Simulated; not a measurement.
# C4H8, r2SCAN: a self-consistent calculation at fixed positions

Program: an electronic-structure code (development build), plane waves with its own PAW datasets. The system is an isolated atom, molecule or cluster in a periodic box.

## Input

Lengths are in Å, energies in eV and positions fractional. Keys for the starting density, mixing and convergence are left out.

```yaml
crystal:
  lattice:
    - [15.32205, 0.0, 0.0]
    - [0.0, 13.866339, 0.0]
    - [0.0, 0.0, 14.623323]
  atoms:
    - { symbol: C, position: [0.586655172, 0.543452781, 0.427296633] }
    - { symbol: C, position: [0.565485852, 0.507772353, 0.527207835] }
    - { symbol: C, position: [0.491458138, 0.465666235, 0.549841197] }
    - { symbol: C, position: [0.420139845, 0.451606905, 0.476513335] }
    - { symbol: H, position: [0.605559766, 0.483184482, 0.384122918] }
    - { symbol: H, position: [0.52771039, 0.575913565, 0.402435765] }
    - { symbol: H, position: [0.633394137, 0.59490725, 0.431255688] }
    - { symbol: H, position: [0.618462616, 0.514268898, 0.577406277] }
    - { symbol: H, position: [0.479168293, 0.438080007, 0.615877082] }
    - { symbol: H, position: [0.442715599, 0.40509275, 0.425741879] }
    - { symbol: H, position: [0.402128942, 0.516550265, 0.446799586] }
    - { symbol: H, position: [0.366605863, 0.41394567, 0.505625962] }
kpoints:
  mp_grid: { grid: [1, 1, 1], shift: [0.0, 0.0, 0.0] }
magnetization:
  spin_polarized: false
scf:
  occupations: { method: fermi_dirac, width: 0.0773 }
  lower_state_search: "off"
hamiltonian:
  pseudopotentials: { kind: paw }
  xc: r2scan
basis:
  ecutwfc: 500
```

## Result

- Free energy: -1134.8676 eV per cell, -94.5723 eV per atom (its zero depends on the PAW datasets)
- Energy extrapolated to zero smearing: -1134.8676 eV per cell
- Valence electrons: 24
- k-points at the start of the run: 1
- Spin: not polarised

Electrons near each atom are the smooth valence density's integral over a sphere (radii in Å: C 1.06, H 0.66). The spheres may overlap, only waves up to 11 Å⁻¹ are summed, and the values aren't ionic charges.

| Atom | Electrons |
|---|---|
| C 1 | 4.68 |
| C 2 | 4.57 |
| C 3 | 4.66 |
| C 4 | 4.76 |
| H 5 | 0.88 |
| H 6 | 0.90 |
| H 7 | 0.99 |
| H 8 | 0.87 |
| H 9 | 0.92 |
| H 10 | 0.94 |
| H 11 | 0.95 |
| H 12 | 0.92 |

Long-wave Fourier components of the smooth valence density, as its integral over the cell times exp(-iG·r), in electrons:

| h k l | d, Å | Re | Im |
|---|---|---|---|
| 1 0 0 | 15.322 | -20.8 | 1.91 |
| 0 0 1 | 14.623 | -21.8 | -1.65 |
| 0 1 0 | 13.866 | -22.3 | -1.09 |
| 1 0 1 | 10.579 | 19.5 | -0.32 |
| 1 0 -1 | 10.579 | 18.2 | -2.58 |
| 1 1 0 | 10.281 | 17.2 | -0.81 |
| 1 -1 0 | 10.281 | 21.6 | -2.98 |
| 0 1 1 | 10.062 | 21.2 | 2.52 |
| 0 1 -1 | 10.062 | 19.4 | -0.30 |
| 1 1 1 | 8.411 | -17.0 | -0.10 |
| 1 1 -1 | 8.411 | -14.2 | 0.85 |
| 1 -1 1 | 8.411 | -19.4 | 1.13 |
| 1 -1 -1 | 8.411 | -19.8 | 3.95 |
| 2 0 0 | 7.661 | 12.8 | -2.92 |

This state isn't known to be the ground state.
